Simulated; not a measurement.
# Sn2Lu2Pd4, r2SCAN: a self-consistent calculation at fixed positions

Program: an electronic-structure code (development build), plane waves with its own PAW datasets. The cell is disordered. It was generated, and needn't be a real material.

## Input

Lengths are in Å, energies in eV and positions fractional. Keys for the starting density, mixing and convergence are left out.

```yaml
crystal:
  lattice:
    - [5.392145, -1.016666, 0.599109]
    - [0.545682, 5.97928, 0.687288]
    - [0.840472, 0.560169, 4.8211]
  atoms:
    - { symbol: Sn, position: [0.67696, 0.795388, 0.545636] }
    - { symbol: Sn, position: [0.909937, 0.156672, 0.141157] }
    - { symbol: Lu, position: [0.42818, 0.020338, 0.999163] }
    - { symbol: Lu, position: [0.249435, 0.539187, 0.449091] }
    - { symbol: Pd, position: [0.637365, 0.464384, 0.994566] }
    - { symbol: Pd, position: [0.964384, 0.743462, 0.077963] }
    - { symbol: Pd, position: [0.706668, 0.375441, 0.501317] }
    - { symbol: Pd, position: [0.991433, 0.080876, 0.640396] }
kpoints:
  mp_grid: { grid: [4, 3, 4], shift: [0.5, 0.0, 0.0] }
magnetization:
  spin_polarized: false
scf:
  occupations: { method: fermi_dirac, width: 0.0603 }
  lower_state_search: "off"
hamiltonian:
  pseudopotentials: { kind: paw }
  xc: r2scan
basis:
  ecutwfc: 500
```

## Result

- Free energy: -69509.3505 eV per cell, -8688.6688 eV per atom (its zero depends on the PAW datasets)
- Energy extrapolated to zero smearing: -69509.3304 eV per cell
- Valence electrons: 150
- k-points at the start of the run: 24
- Spin: not polarised

Electrons near each atom are the smooth valence density's integral over a sphere (radii in Å: Sn 1.40, Lu 1.40, Pd 1.40). The spheres may overlap, only waves up to 11 Å⁻¹ are summed, and the values aren't ionic charges.

| Atom | Electrons |
|---|---|
| Sn 1 | 12.74 |
| Sn 2 | 12.77 |
| Lu 3 | 22.94 |
| Lu 4 | 22.90 |
| Pd 5 | 17.68 |
| Pd 6 | 17.63 |
| Pd 7 | 17.75 |
| Pd 8 | 17.70 |

Long-wave Fourier components of the smooth valence density, as its integral over the cell times exp(-iG·r), in electrons:

| h k l | d, Å | Re | Im |
|---|---|---|---|
| 0 1 0 | 5.801 | -3.17 | -2.55 |
| 1 0 0 | 5.280 | 1.53 | 16.4 |
| 0 0 1 | 4.591 | 1.17 | -6.64 |
| 1 -1 0 | 4.236 | 0.44 | -5.85 |
| 0 1 1 | 4.191 | 31.4 | 13.8 |
| 1 0 1 | 4.077 | -14.6 | 0.28 |
| 1 1 0 | 3.640 | 16.8 | -0.69 |
| 1 1 1 | 3.546 | -5.15 | -9.94 |
| 0 1 -1 | 3.204 | 20.2 | -8.94 |
| 1 -1 1 | 3.158 | -9.36 | -30.9 |
| 1 -1 -1 | 3.070 | -9.59 | -49.9 |
| 1 0 -1 | 3.065 | -5.74 | 7.28 |
| 0 2 0 | 2.900 | 26.2 | -9.46 |
| 0 2 1 | 2.819 | 0.40 | -0.32 |

This state isn't known to be the ground state.
